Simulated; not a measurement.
# SH2, a composed functional: a self-consistent calculation at fixed positions

Program: an electronic-structure code (development build), plane waves with its own PAW datasets. The system is an isolated atom, molecule or cluster in a periodic box.

## Input

Lengths are in Å, energies in eV and positions fractional. Keys for the starting density, mixing and convergence are left out.

```yaml
crystal:
  lattice:
    - [12.682959, 0.0, 0.0]
    - [0.0, 13.472465, 0.0]
    - [0.0, 0.0, 13.023364]
  atoms:
    - { symbol: S, position: [0.489851028, 0.467136768, 0.4533777] }
    - { symbol: H, position: [0.534453868, 0.561735552, 0.483851581] }
    - { symbol: H, position: [0.465546132, 0.438264448, 0.5466223] }
kpoints:
  mp_grid: { grid: [1, 1, 1], shift: [0, 0, 0] }
magnetization:
  spin_polarized: false
scf:
  occupations: { method: fermi_dirac, width: 0.0588 }
hamiltonian:
  pseudopotentials: { kind: paw }
  xc: { preset: r2scan0, exx: 0.098 }
basis:
  ecutwfc: 500
```

## Result

- Free energy: -937.7550 eV per cell, -312.5850 eV per atom (its zero depends on the PAW datasets)
- Valence electrons: 8
- k-points at the start of the run: 1
- Spin: not polarised

Electrons near each atom are the smooth valence density's integral over a sphere (radii in Å: S 1.32, H 0.66). The spheres may overlap, only waves up to 11 Å⁻¹ are summed, and the values aren't ionic charges.

| Atom | Electrons |
|---|---|
| S 1 | 5.56 |
| H 2 | 0.66 |
| H 3 | 0.79 |

Long-wave Fourier components of the smooth valence density, as its integral over the cell times exp(-iG·r), in electrons:

| h k l | d, Å | Re | Im |
|---|---|---|---|
| 0 1 0 | 13.473 | -7.45 | -1.22 |
| 0 0 1 | 13.023 | -7.39 | -1.56 |
| 1 0 0 | 12.683 | -7.57 | -0.37 |
| 0 1 1 | 9.364 | 6.67 | 2.57 |
| 0 1 -1 | 9.364 | 7.11 | -0.36 |
| 1 1 0 | 9.235 | 6.90 | 1.52 |
| 1 -1 0 | 9.235 | 7.21 | -0.80 |
| 1 0 1 | 9.086 | 6.95 | 1.80 |
| 1 0 -1 | 9.086 | 7.05 | -1.14 |
| 1 1 1 | 7.533 | -6.12 | -2.74 |
| 1 1 -1 | 7.533 | -6.63 | 0.01 |
| 1 -1 1 | 7.533 | -6.83 | -0.65 |
| 1 -1 -1 | 7.533 | -6.51 | 2.11 |
| 0 2 0 | 6.736 | 6.00 | 2.10 |

This state isn't known to be the ground state.
